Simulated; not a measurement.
# Zn4Pd2O7, a composed functional: a self-consistent calculation at fixed positions

Program: an electronic-structure code (development build), plane waves with its own PAW datasets. The cell is a crystal's, with a point defect. It was generated, and needn't be a real material.

## Input

Lengths are in Å, energies in eV and positions fractional. Keys for the starting density, mixing and convergence are left out.

```yaml
crystal:
  lattice:
    - [0.065296, 4.306271, 4.144902]
    - [4.430581, -0.00375, 4.213948]
    - [4.406353, 4.351088, 0.020478]
  atoms:
    - { symbol: Zn, position: [0.5105, 0.497579, 0.491718] }
    - { symbol: Zn, position: [0.9995, 0.500228, 0.522412] }
    - { symbol: Zn, position: [0.510482, 0.485157, 0.002379] }
    - { symbol: Zn, position: [0.505858, 0.003247, 0.48412] }
    - { symbol: Pd, position: [0.881948, 0.869264, 0.877302] }
    - { symbol: Pd, position: [0.110383, 0.126878, 0.12005] }
    - { symbol: O, position: [0.276914, 0.227981, 0.251487] }
    - { symbol: O, position: [0.22898, 0.261433, 0.762355] }
    - { symbol: O, position: [0.756963, 0.230385, 0.75017] }
    - { symbol: O, position: [0.735188, 0.257214, 0.24982] }
    - { symbol: O, position: [0.727258, 0.745788, 0.774364] }
    - { symbol: O, position: [0.25872, 0.740276, 0.269101] }
    - { symbol: O, position: [0.769485, 0.745707, 0.233016] }
kpoints:
  mp_grid: { grid: [4, 4, 4], shift: [0.5, 0.5, 0.0] }
magnetization:
  spin_polarized: false
scf:
  occupations: { method: gaussian, width: 0.06 }
  lower_state_search: "off"
hamiltonian:
  pseudopotentials: { kind: paw }
  xc:
    exchange: { pbe: { weight: 1.0, kappa: 1.14, mu: 0.1995 } }
    correlation: lda
total_charge: -2
basis:
  ecutwfc: 420
```

## Result

- Free energy: -31402.5885 eV per cell, -2415.5837 eV per atom (its zero depends on the PAW datasets)
- Energy extrapolated to zero smearing: -31402.5811 eV per cell
- Valence electrons: 128
- k-points at the start of the run: 32
- Spin: not polarised

Electrons near each atom are the smooth valence density's integral over a sphere (radii in Å: Zn 1.40, Pd 1.40, O 0.95). The spheres may overlap, only waves up to 11 Å⁻¹ are summed, and the values aren't ionic charges.

| Atom | Electrons |
|---|---|
| Zn 1 | 11.50 |
| Zn 2 | 11.53 |
| Zn 3 | 11.61 |
| Zn 4 | 11.51 |
| Pd 5 | 18.35 |
| Pd 6 | 18.37 |
| O 7 | 5.73 |
| O 8 | 5.83 |
| O 9 | 5.79 |
| O 10 | 5.85 |
| O 11 | 5.76 |
| O 12 | 5.75 |
| O 13 | 5.82 |

Long-wave Fourier components of the smooth valence density, as its integral over the cell times exp(-iG·r), in electrons:

| h k l | d, Å | Re | Im |
|---|---|---|---|
| 0 1 0 | 4.995 | 0.46 | -6.37 |
| 1 1 1 | 4.987 | -0.01 | -7.13 |
| 0 0 1 | 4.955 | 2.58 | -5.56 |
| 1 0 0 | 4.887 | 1.32 | 7.68 |
| 0 1 1 | 4.385 | 5.16 | -1.80 |
| 1 0 1 | 4.330 | -2.47 | 5.55 |
| 1 1 0 | 4.168 | -3.90 | 0.51 |
| 1 1 2 | 3.096 | -18.5 | 0.05 |
| 1 -1 0 | 3.066 | 27.5 | -1.63 |
| 1 2 1 | 3.053 | -18.7 | 0.85 |
| 0 1 -1 | 3.021 | 18.8 | 1.25 |
| 1 0 -1 | 2.990 | 27.4 | -2.20 |
| 2 1 1 | 2.986 | -27.3 | -1.82 |
| 1 2 2 | 2.648 | -33.5 | -1.39 |

This state isn't known to be the ground state.
